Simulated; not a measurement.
# BH3, PBEsol: a self-consistent calculation at fixed positions

Program: an electronic-structure code (development build), plane waves with its own PAW datasets. The system is an isolated atom, molecule or cluster in a periodic box.

## Input

Lengths are in Å, energies in eV and positions fractional. Keys for the starting density, mixing and convergence are left out.

```yaml
crystal:
  lattice:
    - [8.701838, 0.0, 0.0]
    - [0.0, 9.015098, 0.0]
    - [0.0, 0.0, 9.460058]
  atoms:
    - { symbol: B, position: [0.485285396, 0.483257801, 0.536110166] }
    - { symbol: H, position: [0.567637456, 0.417338641, 0.592508975] }
    - { symbol: H, position: [0.457294008, 0.464533718, 0.397708876] }
    - { symbol: H, position: [0.432362544, 0.582661359, 0.602291124] }
kpoints:
  mp_grid: { grid: [1, 1, 1], shift: [0.0, 0.0, 0.0] }
magnetization:
  spin_polarized: false
scf:
  occupations: { method: fermi_dirac }
  lower_state_search: "off"
hamiltonian:
  pseudopotentials: { kind: paw }
  xc: pbesol
basis:
  ecutwfc: 420
```

## Result

- Free energy: -197.8080 eV per cell, -49.4520 eV per atom (its zero depends on the PAW datasets)
- Energy extrapolated to zero smearing: -197.8080 eV per cell
- Valence electrons: 6
- k-points at the start of the run: 1
- Spin: not polarised

Electrons near each atom are the smooth valence density's integral over a sphere (radii in Å: B 1.15, H 0.66). The spheres may overlap, only waves up to 11 Å⁻¹ are summed, and the values aren't ionic charges.

| Atom | Electrons |
|---|---|
| B 1 | 3.12 |
| H 2 | 0.89 |
| H 3 | 0.68 |
| H 4 | 0.79 |

Long-wave Fourier components of the smooth valence density, as its integral over the cell times exp(-iG·r), in electrons:

| h k l | d, Å | Re | Im |
|---|---|---|---|
| 0 0 1 | 9.460 | -5.00 | 1.12 |
| 0 1 0 | 9.015 | -5.30 | -0.48 |
| 1 0 0 | 8.702 | -5.37 | -0.51 |
| 0 1 1 | 6.526 | 4.32 | -0.50 |
| 0 1 -1 | 6.526 | 4.54 | 1.35 |
| 1 0 1 | 6.404 | 4.38 | -0.56 |
| 1 0 -1 | 6.404 | 4.59 | 1.39 |
| 1 1 0 | 6.261 | 5.13 | 0.92 |
| 1 -1 0 | 6.261 | 4.37 | 0.02 |
| 1 1 1 | 5.221 | -4.09 | 0.27 |
| 1 1 -1 | 5.221 | -4.48 | -1.84 |
| 1 -1 1 | 5.221 | -3.68 | 0.57 |
| 1 -1 -1 | 5.221 | -3.67 | -0.55 |
| 0 0 2 | 4.730 | 2.70 | -1.66 |

This state isn't known to be the ground state.
